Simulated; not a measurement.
# Si2LuRh2, r2SCANh: a self-consistent calculation at fixed positions

Program: an electronic-structure code (development build), plane waves with its own PAW datasets. The cell matches entry 1521572 of the Crystallography Open Database, at 1.016 times its volume per atom.

## Input

Lengths are in Å, energies in eV and positions fractional. Keys for the starting density, mixing and convergence are left out.

```yaml
crystal:
  lattice:
    - [0.0, 4.02578, 0.0]
    - [4.02578, 0.0, 0.0]
    - [2.01289, 2.01289, -4.940501]
  atoms:
    - { symbol: Si, position: [0.362, 0.362, 0.276] }
    - { symbol: Si, position: [0.638, 0.638, 0.724] }
    - { symbol: Lu, position: [0.0, 0.0, 0.0] }
    - { symbol: Rh, position: [0.75, 0.25, 0.5] }
    - { symbol: Rh, position: [0.25, 0.75, 0.5] }
kpoints:
  mp_grid: { grid: [3, 3, 3], shift: [0, 0, 0] }
magnetization:
  spin_polarized: false
scf:
  occupations: { method: fermi_dirac }
hamiltonian:
  pseudopotentials: { kind: paw }
  xc: r2scanh
basis:
  ecutwfc: 500
```

## Result

The hybrid ran on the mesh above. Its free energy and density were then corrected to a 5×5×4 mesh, by adding the change that an r2SCAN run showed between the two meshes.

- Free energy: -28854.6702 eV per cell, -5770.9340 eV per atom (its zero depends on the PAW datasets)
- Valence electrons: 67
- k-points at the start of the run: 6
- Spin: not polarised

Electrons near each atom are the smooth valence density's integral over a sphere (radii in Å: Si 1.40, Lu 1.40, Rh 1.40). The spheres may overlap, only waves up to 11 Å⁻¹ are summed, and the values aren't ionic charges.

| Atom | Electrons |
|---|---|
| Si 1 | 4.10 |
| Si 2 | 4.10 |
| Lu 3 | 22.74 |
| Rh 4 | 16.85 |
| Rh 5 | 16.85 |

Long-wave Fourier components of the smooth valence density, as its integral over the cell times exp(-iG·r), in electrons:

| h k l | d, Å | Re | Im |
|---|---|---|---|
| 0 0 1 | 4.941 | -8.01 | 0.00 |
| 0 1 0 | 3.728 | 16.9 | 0.00 |
| 0 1 1 | 3.728 | 16.9 | 0.00 |
| 1 0 0 | 3.728 | 16.9 | 0.00 |
| 1 0 1 | 3.728 | 16.9 | 0.00 |
| 1 1 1 | 2.847 | -2.19 | 0.00 |
| 1 -1 0 | 2.847 | -2.20 | 0.00 |
| 0 1 2 | 2.549 | 16.4 | 0.00 |
| 0 1 -1 | 2.549 | 16.4 | 0.00 |
| 1 0 2 | 2.549 | 16.4 | 0.00 |
| 1 0 -1 | 2.549 | 16.4 | 0.00 |
| 0 0 2 | 2.470 | 31.7 | 0.00 |
| 1 1 0 | 2.466 | 32.5 | 0.00 |
| 1 1 2 | 2.466 | 32.5 | 0.00 |

This state isn't known to be the ground state.
